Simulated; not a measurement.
# Ba2In4Ir2, a composed functional: a self-consistent calculation at fixed positions

Program: an electronic-structure code (development build), plane waves with its own PAW datasets. The cell is strained, with displaced atoms. It was generated, and needn't be a real material.

## Input

Lengths are in Å, energies in eV and positions fractional. Keys for the starting density, mixing and convergence are left out.

```yaml
crystal:
  lattice:
    - [4.489547, 0.042172, -0.046602]
    - [2.190011, -5.903865, 0.002893]
    - [0.084731, 0.036676, -8.228857]
  atoms:
    - { symbol: Ba, position: [0.064437, 0.880776, 0.766597] }
    - { symbol: Ba, position: [0.929272, 0.128925, 0.254811] }
    - { symbol: In, position: [0.343491, 0.320723, 0.947419] }
    - { symbol: In, position: [0.661865, 0.691821, 0.453778] }
    - { symbol: In, position: [0.665876, 0.638402, 0.058466] }
    - { symbol: In, position: [0.300603, 0.338338, 0.543505] }
    - { symbol: Ir, position: [0.773168, 0.436047, 0.759964] }
    - { symbol: Ir, position: [0.193367, 0.590315, 0.271094] }
kpoints:
  mp_grid: { grid: [3, 2, 1], shift: [0, 0, 0] }
magnetization:
  spin_polarized: false
scf:
  occupations: { method: fermi_dirac, width: 0.0119 }
hamiltonian:
  pseudopotentials: { kind: paw }
  xc: { preset: r2scan0, exx: 0.137 }
basis:
  ecutwfc: 500
```

## Result

The hybrid ran on the mesh above. Its free energy and density were then corrected to a 4×3×3 mesh, by adding the change that an r2SCAN run showed between the two meshes.

- Free energy: -58272.7690 eV per cell, -7284.0961 eV per atom (its zero depends on the PAW datasets)
- Valence electrons: 106
- k-points at the start of the run: 4
- Spin: not polarised

Electrons near each atom are the smooth valence density's integral over a sphere (radii in Å: Ba 1.40, In 1.40, Ir 1.40). The spheres may overlap, only waves up to 11 Å⁻¹ are summed, and the values aren't ionic charges.

| Atom | Electrons |
|---|---|
| Ba 1 | 7.37 |
| Ba 2 | 7.38 |
| In 3 | 11.49 |
| In 4 | 11.50 |
| In 5 | 11.51 |
| In 6 | 11.49 |
| Ir 7 | 15.94 |
| Ir 8 | 15.97 |

Long-wave Fourier components of the smooth valence density, as its integral over the cell times exp(-iG·r), in electrons:

| h k l | d, Å | Re | Im |
|---|---|---|---|
| 0 0 1 | 8.227 | -0.99 | -0.54 |
| 0 1 0 | 5.924 | -37.6 | 1.25 |
| 0 1 -1 | 4.827 | -15.5 | -2.62 |
| 0 1 1 | 4.788 | 14.4 | -3.35 |
| 1 0 0 | 4.223 | -1.89 | 0.19 |
| 1 1 0 | 4.172 | -3.97 | -1.05 |
| 0 0 2 | 4.114 | -5.08 | 6.16 |
| 1 0 1 | 3.792 | -11.5 | 1.30 |
| 1 1 1 | 3.745 | 14.4 | -2.33 |
| 1 0 -1 | 3.723 | 7.70 | 4.81 |
| 1 1 -1 | 3.697 | -6.86 | -2.60 |
| 0 1 -2 | 3.393 | 1.06 | -1.07 |
| 0 1 2 | 3.365 | 0.07 | -2.94 |
| 1 -1 0 | 2.993 | 18.9 | -1.58 |

This state isn't known to be the ground state.
